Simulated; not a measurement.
# GdO2K, a composed functional: a self-consistent calculation at fixed positions

Program: an electronic-structure code (development build), plane waves with its own PAW datasets. The cell is a known structure type with other elements put in, at an estimated volume. It was generated, and needn't be a real material.

## Input

Lengths are in Å, energies in eV and positions fractional. Keys for the starting density, mixing and convergence are left out.

```yaml
crystal:
  lattice:
    - [3.465975, 0.0, 0.0]
    - [-1.732988, 3.001624, 0.0]
    - [-1.732988, 1.000541, 6.375783]
  atoms:
    - { symbol: Gd, position: [0.5, 0.5, 0.5] }
    - { symbol: O, position: [0.22, 0.78, 0.66] }
    - { symbol: O, position: [0.78, 0.22, 0.34] }
    - { symbol: K, position: [0.0, 0.0, 0.0] }
kpoints:
  mp_grid: { grid: [4, 4, 2], shift: [0, 0, 0] }
magnetization:
  spin_polarized: false
scf:
  occupations: { method: fermi_dirac }
hamiltonian:
  pseudopotentials: { kind: paw }
  xc:
    exchange: hjs_pbesol
    correlation: pbesol
    exx: { coeff: 0.19, omega: 0.278 }
basis:
  ecutwfc: 420
```

## Result

The hybrid ran on the mesh above. Its free energy and density were then corrected to a 6×6×3 mesh, by adding the change that a PBEsol run showed between the two meshes.

- Free energy: -11892.0214 eV per cell, -2973.0054 eV per atom (its zero depends on the PAW datasets)
- Valence electrons: 39
- Spin: not polarised

Electrons near each atom are the smooth valence density's integral over a sphere (radii in Å: Gd 1.40, O 0.95, K 1.40). The spheres may overlap, only waves up to 11 Å⁻¹ are summed, and the values aren't ionic charges.

| Atom | Electrons |
|---|---|
| Gd 1 | 16.11 |
| O 2 | 5.71 |
| O 3 | 5.71 |
| K 4 | 7.86 |

Long-wave Fourier components of the smooth valence density, as its integral over the cell times exp(-iG·r), in electrons:

| h k l | d, Å | Re | Im |
|---|---|---|---|
| 0 0 1 | 6.376 | -14.2 | 0.00 |
| 0 0 2 | 3.188 | 12.2 | 0.00 |
| 0 1 0 | 2.965 | -3.65 | 0.00 |
| 1 0 0 | 2.965 | -3.65 | 0.00 |
| 1 -1 -1 | 2.965 | -3.65 | 0.00 |
| 0 1 1 | 2.864 | 6.63 | 0.00 |
| 1 0 -1 | 2.864 | 6.63 | 0.00 |
| 1 -1 0 | 2.864 | 6.63 | 0.00 |
| 1 0 1 | 2.542 | 19.2 | 0.00 |
| 1 -1 -2 | 2.542 | 19.2 | 0.00 |
| 0 1 -1 | 2.542 | 19.2 | 0.00 |
| 1 -1 1 | 2.361 | 1.58 | 0.00 |
| 0 1 2 | 2.361 | 1.58 | 0.00 |
| 1 0 -2 | 2.361 | 1.58 | 0.00 |

A later search on this cell and these settings reached a lower state, so the state above isn't the ground state.
